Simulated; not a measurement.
# PdTb, a composed functional: a self-consistent calculation at fixed positions

Program: an electronic-structure code (development build), plane waves with its own PAW datasets. The cell is a known structure type with other elements put in, at an estimated volume. It was generated, and needn't be a real material.

## Input

Lengths are in Å, energies in eV and positions fractional. Keys for the starting density, mixing and convergence are left out.

```yaml
crystal:
  lattice:
    - [3.534303, 0.0, 0.0]
    - [0.0, 3.534303, 0.0]
    - [0.0, 0.0, 3.534303]
  atoms:
    - { symbol: Pd, position: [0.0, 0.0, 0.0] }
    - { symbol: Tb, position: [0.5, 0.5, 0.5] }
kpoints:
  mp_grid: { grid: [3, 3, 3], shift: [0, 0, 0] }
magnetization:
  spin_polarized: false
scf:
  occupations: { method: fermi_dirac }
hamiltonian:
  pseudopotentials: { kind: paw }
  xc: { exchange: pbe, correlation: pbe, exx: { coeff: 0.256 } }
basis:
  ecutwfc: 420
```

## Result

The hybrid ran on the mesh above. Its free energy and density were then corrected to a 5×5×5 mesh, by adding the change that a PBE run showed between the two meshes.

- Free energy: -16912.8086 eV per cell, -8456.4043 eV per atom (its zero depends on the PAW datasets)
- Valence electrons: 37
- Spin: not polarised

Electrons near each atom are the smooth valence density's integral over a sphere (radii in Å: Pd 1.40, Tb 1.40). The spheres may overlap, only waves up to 11 Å⁻¹ are summed, and the values aren't ionic charges.

| Atom | Electrons |
|---|---|
| Pd 1 | 17.32 |
| Tb 2 | 16.70 |

Long-wave Fourier components of the smooth valence density, as the integral over the cell of the density times exp(-iG·r), in electrons:

| h k l | d, Å | Re | Im |
|---|---|---|---|
| 0 0 1 | 3.534 | 0.32 | 0.00 |
| 0 1 0 | 3.534 | 0.26 | 0.00 |
| 1 0 0 | 3.534 | 0.28 | 0.00 |
| 0 1 1 | 2.499 | 19.7 | 0.00 |
| 0 1 -1 | 2.499 | 19.6 | 0.00 |
| 1 0 1 | 2.499 | 19.6 | 0.00 |
| 1 0 -1 | 2.499 | 19.6 | 0.00 |
| 1 1 0 | 2.499 | 19.6 | 0.00 |
| 1 -1 0 | 2.499 | 19.6 | 0.00 |
| 1 1 1 | 2.041 | -0.30 | 0.00 |
| 1 1 -1 | 2.041 | -0.34 | 0.00 |
| 1 -1 1 | 2.041 | -0.34 | 0.00 |
| 1 -1 -1 | 2.041 | -0.30 | 0.00 |
| 0 0 2 | 1.767 | 12.2 | 0.00 |

A later search on this cell and these settings reached a lower state, so the state above isn't the ground state. Spin polarisation was switched off, and a magnetic state may lie much lower.
